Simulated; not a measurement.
# Bi4La2Au2, PBE: a self-consistent calculation at fixed positions

Program: an electronic-structure code (development build), plane waves with its own PAW datasets. The cell is strained, with displaced atoms. It was generated, and needn't be a real material.

## Input

Lengths are in Å, energies in eV and positions fractional. Keys for the starting density, mixing and convergence are left out.

```yaml
crystal:
  lattice:
    - [4.637559, -0.018881, -0.021315]
    - [-0.018881, 4.593435, 0.056891]
    - [-0.04581, 0.122274, 9.612296]
  atoms:
    - { symbol: Bi, position: [0.259826, 0.249811, 0.831621] }
    - { symbol: Bi, position: [0.769027, 0.761842, 0.176867] }
    - { symbol: La, position: [0.752206, 0.756406, 0.763041] }
    - { symbol: La, position: [0.240936, 0.255992, 0.232471] }
    - { symbol: Bi, position: [0.743277, 0.249679, 0.481443] }
    - { symbol: Bi, position: [0.25242, 0.750365, 0.502678] }
    - { symbol: Au, position: [0.728378, 0.24993, 0.015029] }
    - { symbol: Au, position: [0.223259, 0.773386, 0.994331] }
kpoints:
  mp_grid: { grid: [4, 4, 2], shift: [0.0, 0.0, 0.0] }
magnetization:
  spin_polarized: false
scf:
  occupations: { method: fermi_dirac }
  lower_state_search: "off"
hamiltonian:
  pseudopotentials: { kind: paw }
  xc: pbe
basis:
  ecutwfc: 420
```

## Result

- Free energy: -88389.1510 eV per cell, -11048.6439 eV per atom (its zero depends on the PAW datasets)
- Energy extrapolated to zero smearing: -88389.1012 eV per cell
- Valence electrons: 120
- k-points at the start of the run: 20
- Spin: not polarised

Electrons near each atom are the smooth valence density's integral over a sphere (radii in Å: Bi 1.40, La 1.40, Au 1.40). The spheres may overlap, only waves up to 11 Å⁻¹ are summed, and the values aren't ionic charges.

| Atom | Electrons |
|---|---|
| Bi 1 | 13.03 |
| Bi 2 | 13.04 |
| La 3 | 8.26 |
| La 4 | 8.31 |
| Bi 5 | 12.90 |
| Bi 6 | 12.90 |
| Au 7 | 18.02 |
| Au 8 | 18.03 |

Long-wave Fourier components of the smooth valence density, as its integral over the cell times exp(-iG·r), in electrons:

| h k l | d, Å | Re | Im |
|---|---|---|---|
| 0 0 1 | 9.610 | 23.1 | -2.77 |
| 0 0 2 | 4.805 | 26.5 | 0.71 |
| 1 0 0 | 4.637 | 0.98 | -0.02 |
| 0 1 0 | 4.592 | 3.14 | -0.23 |
| 1 0 -1 | 4.192 | -7.98 | 1.04 |
| 0 1 1 | 4.184 | 5.26 | -0.98 |
| 1 0 1 | 4.162 | 10.7 | -2.22 |
| 0 1 -1 | 4.104 | -0.45 | -0.71 |
| 0 1 2 | 3.362 | 13.2 | -0.82 |
| 1 0 -2 | 3.352 | -14.4 | -0.22 |
| 1 0 2 | 3.321 | 12.8 | -2.08 |
| 0 1 -2 | 3.279 | -9.97 | -0.18 |
| 1 -1 0 | 3.276 | -15.4 | -6.24 |
| 1 1 0 | 3.250 | 16.2 | 4.53 |

This state isn't known to be the ground state.
